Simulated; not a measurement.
# La2, r2SCAN: a self-consistent calculation at fixed positions

Program: an electronic-structure code (development build), plane waves with its own PAW datasets. The cell is a known structure type with other elements put in, at an estimated volume. It was generated, and needn't be a real material.

## Input

Lengths are in Å, energies in eV and positions fractional. Keys for the starting density, mixing and convergence are left out.

```yaml
crystal:
  lattice:
    - [1.95952581, 3.27346732, -0.04744158]
    - [-1.93940352, 3.26185037, -0.02733223]
    - [-0.03189258, -0.06846699, 6.35565581]
  atoms:
    - { symbol: La, position: [0.335459, 0.309228, 0.239833] }
    - { symbol: La, position: [0.675816, 0.678541, 0.743774] }
kpoints:
  mp_grid: { grid: [5, 5, 3], shift: [0.5, 0.5, 0.5] }
magnetization:
  spin_polarized: false
scf:
  occupations: { method: fermi_dirac }
  lower_state_search: "off"
hamiltonian:
  pseudopotentials: { kind: paw }
  xc: r2scan
basis:
  ecutwfc: 500
```

## Result

- Free energy: -12529.3053 eV per cell, -6264.6526 eV per atom (its zero depends on the PAW datasets)
- Energy extrapolated to zero smearing: -12529.2331 eV per cell
- Valence electrons: 22
- k-points at the start of the run: 38
- Spin: not polarised

Electrons near each atom are the smooth valence density's integral over a sphere (radii in Å: La 1.40). The spheres may overlap, only waves up to 11 Å⁻¹ are summed, and the values aren't ionic charges.

| Atom | Electrons |
|---|---|
| La 1 | 8.19 |
| La 2 | 8.19 |

Long-wave Fourier components of the smooth valence density, as its integral over the cell times exp(-iG·r), in electrons:

| h k l | d, Å | Re | Im |
|---|---|---|---|
| 0 0 1 | 6.354 | 0.22 | 0.01 |
| 1 0 0 | 3.357 | -4.48 | 0.16 |
| 0 1 0 | 3.339 | -3.70 | -0.14 |
| 1 1 0 | 3.267 | -5.49 | -0.02 |
| 0 0 2 | 3.177 | -8.50 | -0.88 |
| 1 0 -1 | 2.993 | 6.74 | -0.59 |
| 0 1 -1 | 2.959 | 6.95 | -0.09 |
| 0 1 1 | 2.953 | -6.98 | -0.63 |
| 1 0 1 | 2.944 | -6.69 | -0.11 |
| 1 1 -1 | 2.932 | -5.98 | 0.29 |
| 1 1 1 | 2.880 | 5.70 | 0.31 |
| 1 0 -2 | 2.331 | 2.41 | -0.34 |
| 0 1 -2 | 2.305 | 1.97 | -0.13 |
| 1 1 -2 | 2.303 | 2.77 | -0.28 |

This state isn't known to be the ground state.
